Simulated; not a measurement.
# SrFeO2, a composed functional: a self-consistent calculation at fixed positions

Program: an electronic-structure code (development build), plane waves with its own PAW datasets. The cell matches entry 4124111 of the Crystallography Open Database, at 0.978 times its volume per atom.

## Input

Lengths are in Å, energies in eV and positions fractional. Keys for the starting density, mixing and convergence are left out.

```yaml
crystal:
  lattice:
    - [3.96110531, 0.0, 0.0]
    - [0.0, 3.96110531, 0.0]
    - [0.0, 0.0, 3.44872136]
  atoms:
    - { symbol: Sr, position: [0.5, 0.5, 0.5] }
    - { symbol: Fe, position: [0.0, 0.0, 0.0], spin: 4.0 }
    - { symbol: O, position: [0.5, 0.0, 0.0] }
    - { symbol: O, position: [0.0, 0.5, 0.0] }
kpoints:
  mp_grid: { grid: [5, 5, 5], shift: [0, 0, 0] }
magnetization:
  spin_polarized: true
scf:
  occupations: { method: fermi_dirac, width: 0.0218 }
hamiltonian:
  pseudopotentials: { kind: paw }
  xc: { exchange: pbesol, correlation: pbesol, exx: { coeff: 0.145 } }
basis:
  ecutwfc: 420
```

## Result

- Free energy: -9082.3572 eV per cell, -2270.5893 eV per atom (its zero depends on the PAW datasets)
- Energy extrapolated to zero smearing: -9082.3569 eV per cell
- Valence electrons: 38
- k-points at the start of the run: 18
- Spin: collinear
- Total spin moment of the cell: about 3.7 μB

Electrons near each atom are the smooth valence density's integral over a sphere (radii in Å: Sr 1.40, Fe 1.40, O 0.95). The spheres may overlap, only waves up to 11 Å⁻¹ are summed, and the values aren't ionic charges. The spin moments are the program's own, from other spheres that don't overlap.

| Atom | Electrons | Spin moment, μB |
|---|---|---|
| Sr 1 | 8.13 | -0.01 |
| Fe 2 | 15.82 | 3.21 |
| O 3 | 5.70 | 0.14 |
| O 4 | 5.70 | 0.14 |

Long-wave Fourier components of the smooth valence density, as its integral over the cell times exp(-iG·r), in electrons:

| h k l | d, Å | Re | Im |
|---|---|---|---|
| 0 1 0 | 3.961 | 6.67 | 0.00 |
| 1 0 0 | 3.961 | 6.67 | 0.00 |
| 0 0 1 | 3.449 | 16.4 | 0.00 |
| 1 1 0 | 2.801 | 6.53 | 0.00 |
| 1 -1 0 | 2.801 | 6.53 | 0.00 |
| 0 1 1 | 2.601 | 14.1 | 0.00 |
| 0 1 -1 | 2.601 | 14.1 | 0.00 |
| 1 0 1 | 2.601 | 14.1 | 0.00 |
| 1 0 -1 | 2.601 | 14.1 | 0.00 |
| 1 1 1 | 2.174 | -0.49 | 0.00 |
| 1 1 -1 | 2.174 | -0.49 | 0.00 |
| 1 -1 1 | 2.174 | -0.49 | 0.00 |
| 1 -1 -1 | 2.174 | -0.49 | 0.00 |
| 0 2 0 | 1.981 | 16.6 | 0.00 |

This state isn't known to be the ground state.
